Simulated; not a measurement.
# N4W3C, PBEsol: a self-consistent calculation at fixed positions

Program: an electronic-structure code (development build), plane waves with its own PAW datasets. The cell is a crystal's, with a point defect. It was generated, and needn't be a real material.

## Input

Lengths are in Å, energies in eV and positions fractional. Keys for the starting density, mixing and convergence are left out.

```yaml
crystal:
  lattice:
    - [4.156226, -0.126423, -0.033002]
    - [-0.126423, 4.399432, 0.050442]
    - [-0.033002, 0.050442, 4.249428]
  atoms:
    - { symbol: "N", position: [0.514968, 0.50326, 0.495228] }
    - { symbol: "N", position: [0.511275, 0.998352, 0.001301] }
    - { symbol: "N", position: [0.000689, 0.517961, 0.990282] }
    - { symbol: "N", position: [0.015162, 0.018935, 0.506281] }
    - { symbol: W, position: [0.496127, 0.514303, 0.988107], spin: 1, spin_axis: [-0.56753, -0.81744, 0.09852] }
    - { symbol: W, position: [0.986611, 0.51604, 0.513743], spin: 1, spin_axis: [-0.55006, 0.69928, 0.45657] }
    - { symbol: W, position: [0.528644, 0.994019, 0.525124], spin: 1, spin_axis: [0.89582, 0.44098, 0.05516] }
    - { symbol: C, position: [0.003469, 0.931317, 0.994313] }
kpoints:
  mp_grid: { grid: [4, 4, 4], shift: [0.0, 0.0, 0.5] }
magnetization:
  noncollinear: true
  spin_orbit: false
scf:
  occupations: { method: fermi_dirac }
hamiltonian:
  pseudopotentials: { kind: paw }
  xc: pbesol
total_charge: -1
basis:
  ecutwfc: 420
```

## Result

- Free energy: -32504.6714 eV per cell, -4063.0839 eV per atom (its zero depends on the PAW datasets)
- Energy extrapolated to zero smearing: -32504.5815 eV per cell
- Valence electrons: 67
- k-points at the start of the run: 64
- Spin: spinor wavefunctions, with every site's spin moment under 0.01 μB

Electrons near each atom are the smooth valence density's integral over a sphere (radii in Å: N 1.02, W 1.40, C 1.06). The spheres may overlap, only waves up to 11 Å⁻¹ are summed, and the values aren't ionic charges.

| Atom | Electrons |
|---|---|
| N 1 | 5.30 |
| N 2 | 5.00 |
| N 3 | 5.14 |
| N 4 | 5.01 |
| W 5 | 13.15 |
| W 6 | 13.23 |
| W 7 | 13.15 |
| C 8 | 3.40 |

Long-wave Fourier components of the smooth valence density, as its integral over the cell times exp(-iG·r), in electrons:

| h k l | d, Å | Re | Im |
|---|---|---|---|
| 0 1 0 | 4.393 | -7.20 | 3.62 |
| 0 0 1 | 4.248 | -6.79 | 3.54 |
| 1 0 0 | 4.151 | -6.68 | 2.54 |
| 1 -1 0 | 3.110 | -5.26 | -0.07 |
| 0 1 1 | 3.089 | -5.55 | 1.32 |
| 0 1 -1 | 3.020 | -4.99 | 1.25 |
| 1 0 -1 | 2.991 | -5.05 | -1.40 |
| 1 0 1 | 2.947 | -5.41 | -2.45 |
| 1 1 0 | 2.932 | -5.17 | 0.91 |
| 1 -1 -1 | 2.542 | 7.77 | 0.94 |
| 1 -1 1 | 2.478 | 7.09 | -1.18 |
| 1 1 1 | 2.418 | 7.03 | -0.27 |
| 1 1 -1 | 2.408 | 7.22 | 1.78 |
| 0 2 0 | 2.196 | 24.3 | -1.57 |

This state isn't known to be the ground state.
